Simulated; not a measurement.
# Ba2S6Ta2, a composed functional: a self-consistent calculation at fixed positions

Program: an electronic-structure code (development build), plane waves with its own PAW datasets. The cell is a known structure type with other elements put in, at an estimated volume, with no exact symmetry. It was generated, and needn't be a real material.

## Input

Lengths are in Å, energies in eV and positions fractional. Keys for the starting density, mixing and convergence are left out.

```yaml
crystal:
  lattice:
    - [6.83533236, -0.01799686, -0.00779582]
    - [-3.43325285, 5.91805069, -0.00397553]
    - [-0.00654097, -0.00762764, 5.71791385]
  atoms:
    - { symbol: Ba, position: [0.342451, 0.68727, 0.761027] }
    - { symbol: Ba, position: [0.672934, 0.32245, 0.2464] }
    - { symbol: S, position: [0.174366, 0.343004, 0.261913] }
    - { symbol: S, position: [0.826314, 0.170296, 0.768282] }
    - { symbol: S, position: [0.670386, 0.827995, 0.242442] }
    - { symbol: S, position: [0.823865, 0.652111, 0.748272] }
    - { symbol: S, position: [0.154024, 0.825157, 0.252941] }
    - { symbol: S, position: [0.34003, 0.170234, 0.73751] }
    - { symbol: Ta, position: [0.011677, 0.990697, 0.98981] }
    - { symbol: Ta, position: [0.996893, 0.999613, 0.492457] }
kpoints:
  mp_grid: { grid: [3, 3, 3], shift: [0.0, 0.0, 0.5] }
magnetization:
  spin_polarized: false
scf:
  occupations: { method: fermi_dirac, width: 0.0311 }
  lower_state_search: "off"
hamiltonian:
  pseudopotentials: { kind: paw }
  xc:
    exchange: { pbe: { weight: 1.0, kappa: 0.573, mu: 0.1152 } }
    correlation: lda
basis:
  ecutwfc: 420
```

## Result

- Free energy: -36926.3555 eV per cell, -3692.6356 eV per atom (its zero depends on the PAW datasets)
- Energy extrapolated to zero smearing: -36926.3459 eV per cell
- Valence electrons: 82
- k-points at the start of the run: 14
- Spin: not polarised

Electrons near each atom are the smooth valence density's integral over a sphere (radii in Å: Ba 1.40, S 1.32, Ta 1.40). The spheres may overlap, only waves up to 11 Å⁻¹ are summed, and the values aren't ionic charges.

| Atom | Electrons |
|---|---|
| Ba 1 | 7.31 |
| Ba 2 | 7.31 |
| S 3 | 5.45 |
| S 4 | 5.44 |
| S 5 | 5.51 |
| S 6 | 5.47 |
| S 7 | 5.57 |
| S 8 | 5.50 |
| Ta 9 | 11.41 |
| Ta 10 | 11.43 |

Long-wave Fourier components of the smooth valence density, as its integral over the cell times exp(-iG·r), in electrons:

| h k l | d, Å | Re | Im |
|---|---|---|---|
| 1 -1 0 | 5.930 | 17.6 | -1.51 |
| 0 1 0 | 5.909 | 19.0 | 0.80 |
| 1 0 0 | 5.903 | 18.4 | 0.32 |
| 0 0 1 | 5.718 | 0.54 | 0.14 |
| 1 -1 -1 | 4.118 | 0.81 | -0.08 |
| 1 -1 1 | 4.115 | -2.42 | -0.79 |
| 0 1 -1 | 4.115 | 2.40 | 0.43 |
| 1 0 -1 | 4.114 | -2.37 | 1.09 |
| 0 1 1 | 4.104 | -2.19 | 1.40 |
| 1 0 1 | 4.100 | 1.95 | -0.85 |
| 1 -2 0 | 3.421 | 16.6 | -1.58 |
| 2 -1 0 | 3.418 | 16.7 | -2.12 |
| 1 1 0 | 3.405 | 16.7 | -0.07 |
| 2 -2 0 | 2.965 | 2.75 | -1.44 |

This state isn't known to be the ground state.
